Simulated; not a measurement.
# Rh2Bi2, r2SCAN: a self-consistent calculation at fixed positions

Program: an electronic-structure code (development build), plane waves with its own PAW datasets. The cell is strained, with displaced atoms. It was generated, and needn't be a real material.

## Input

Lengths are in Å, energies in eV and positions fractional. Keys for the starting density, mixing and convergence are left out.

```yaml
crystal:
  lattice:
    - [4.237945, -0.003971, -0.000795]
    - [-2.122411, 3.672442, -0.004175]
    - [-0.001099, -0.007303, 5.857604]
  atoms:
    - { symbol: Rh, position: [0.013854, 0.985418, 0.998429] }
    - { symbol: Rh, position: [0.008514, 0.010709, 0.529548] }
    - { symbol: Bi, position: [0.295523, 0.662599, 0.269722] }
    - { symbol: Bi, position: [0.693839, 0.3353, 0.774348] }
kpoints:
  mp_grid: { grid: [5, 5, 3], shift: [0.0, 0.0, 0.0] }
magnetization:
  spin_polarized: false
scf:
  occupations: { method: fermi_dirac }
  lower_state_search: "off"
hamiltonian:
  pseudopotentials: { kind: paw }
  xc: r2scan
basis:
  ecutwfc: 500
```

## Result

- Free energy: -37653.0991 eV per cell, -9413.2748 eV per atom (its zero depends on the PAW datasets)
- Energy extrapolated to zero smearing: -37653.0643 eV per cell
- Valence electrons: 64
- k-points at the start of the run: 38
- Spin: not polarised

Electrons near each atom are the smooth valence density's integral over a sphere (radii in Å: Rh 1.40, Bi 1.40). The spheres may overlap, only waves up to 11 Å⁻¹ are summed, and the values aren't ionic charges.

| Atom | Electrons |
|---|---|
| Rh 1 | 16.27 |
| Rh 2 | 16.23 |
| Bi 3 | 12.83 |
| Bi 4 | 12.89 |

Long-wave Fourier components of the smooth valence density, as its integral over the cell times exp(-iG·r), in electrons:

| h k l | d, Å | Re | Im |
|---|---|---|---|
| 0 0 1 | 5.858 | 0.61 | 2.87 |
| 1 -1 0 | 3.673 | 12.3 | -2.38 |
| 0 1 0 | 3.670 | 14.9 | 0.24 |
| 1 0 0 | 3.667 | 18.8 | -1.95 |
| 0 1 -1 | 3.114 | -13.9 | -2.43 |
| 1 -1 1 | 3.113 | 12.2 | -1.35 |
| 1 -1 -1 | 3.111 | -12.4 | -6.36 |
| 1 0 -1 | 3.111 | 15.2 | 0.09 |
| 0 1 1 | 3.107 | 14.0 | 2.10 |
| 1 0 1 | 3.106 | -15.2 | 3.41 |
| 0 0 2 | 2.929 | 5.62 | 0.59 |
| 0 1 -2 | 2.292 | 21.0 | 4.54 |
| 1 -1 2 | 2.291 | 22.8 | -5.95 |
| 1 0 -2 | 2.290 | 19.3 | 2.81 |

This state isn't known to be the ground state.
